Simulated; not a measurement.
# O4Pt2, PBE: a self-consistent calculation at fixed positions

Program: an electronic-structure code (development build), plane waves with its own PAW datasets. The cell is a known structure type with other elements put in, then strained and with its atoms displaced. It was generated, and needn't be a real material.

## Input

Lengths are in Å, energies in eV and positions fractional. Keys for the starting density, mixing and convergence are left out.

```yaml
crystal:
  lattice:
    - [4.095029, -0.001629, 0.008368]
    - [-0.001629, 4.102523, -0.000146]
    - [0.006588, -0.000115, 3.224838]
  atoms:
    - { symbol: O, position: [0.337955, 0.323959, 0.000263] }
    - { symbol: O, position: [0.180717, 0.830838, 0.503484] }
    - { symbol: O, position: [0.668845, 0.675304, 0.999186] }
    - { symbol: O, position: [0.831754, 0.178054, 0.50213] }
    - { symbol: Pt, position: [0.008034, 0.004182, 0.997057] }
    - { symbol: Pt, position: [0.505894, 0.498293, 0.501439] }
kpoints:
  mp_grid: { grid: [5, 5, 6], shift: [0.0, 0.0, 0.0] }
magnetization:
  spin_polarized: false
scf:
  occupations: { method: fermi_dirac, width: 0.0255 }
  lower_state_search: "off"
hamiltonian:
  pseudopotentials: { kind: paw }
  xc: pbe
basis:
  ecutwfc: 420
```

## Result

- Free energy: -27305.1338 eV per cell, -4550.8556 eV per atom (its zero depends on the PAW datasets)
- Energy extrapolated to zero smearing: -27305.1317 eV per cell
- Valence electrons: 60
- k-points at the start of the run: 76
- Spin: not polarised

Electrons near each atom are the smooth valence density's integral over a sphere (radii in Å: O 0.95, Pt 1.40). The spheres may overlap, only waves up to 11 Å⁻¹ are summed, and the values aren't ionic charges.

| Atom | Electrons |
|---|---|
| O 1 | 5.98 |
| O 2 | 5.96 |
| O 3 | 5.96 |
| O 4 | 5.97 |
| Pt 5 | 18.37 |
| Pt 6 | 18.49 |

Long-wave Fourier components of the smooth valence density, as the integral over the cell of the density times exp(-iG·r), in electrons:

| h k l | d, Å | Re | Im |
|---|---|---|---|
| 0 1 0 | 4.103 | 0.12 | -0.62 |
| 1 0 0 | 4.095 | -0.52 | -0.25 |
| 0 0 1 | 3.225 | 0.00 | 0.49 |
| 1 -1 0 | 2.899 | 24.1 | -0.88 |
| 1 1 0 | 2.897 | 24.3 | -1.54 |
| 1 0 1 | 2.539 | 10.5 | -0.43 |
| 0 1 -1 | 2.535 | 11.0 | -0.19 |
| 0 1 1 | 2.535 | 10.9 | 0.10 |
| 1 0 -1 | 2.529 | 10.4 | -0.70 |
| 1 -1 1 | 2.159 | 10.5 | 0.12 |
| 1 1 1 | 2.158 | -10.2 | 0.45 |
| 1 -1 -1 | 2.153 | 10.4 | -0.17 |
| 1 1 -1 | 2.152 | -10.2 | -0.17 |
| 0 2 0 | 2.051 | 6.06 | -0.02 |

This state isn't known to be the ground state.
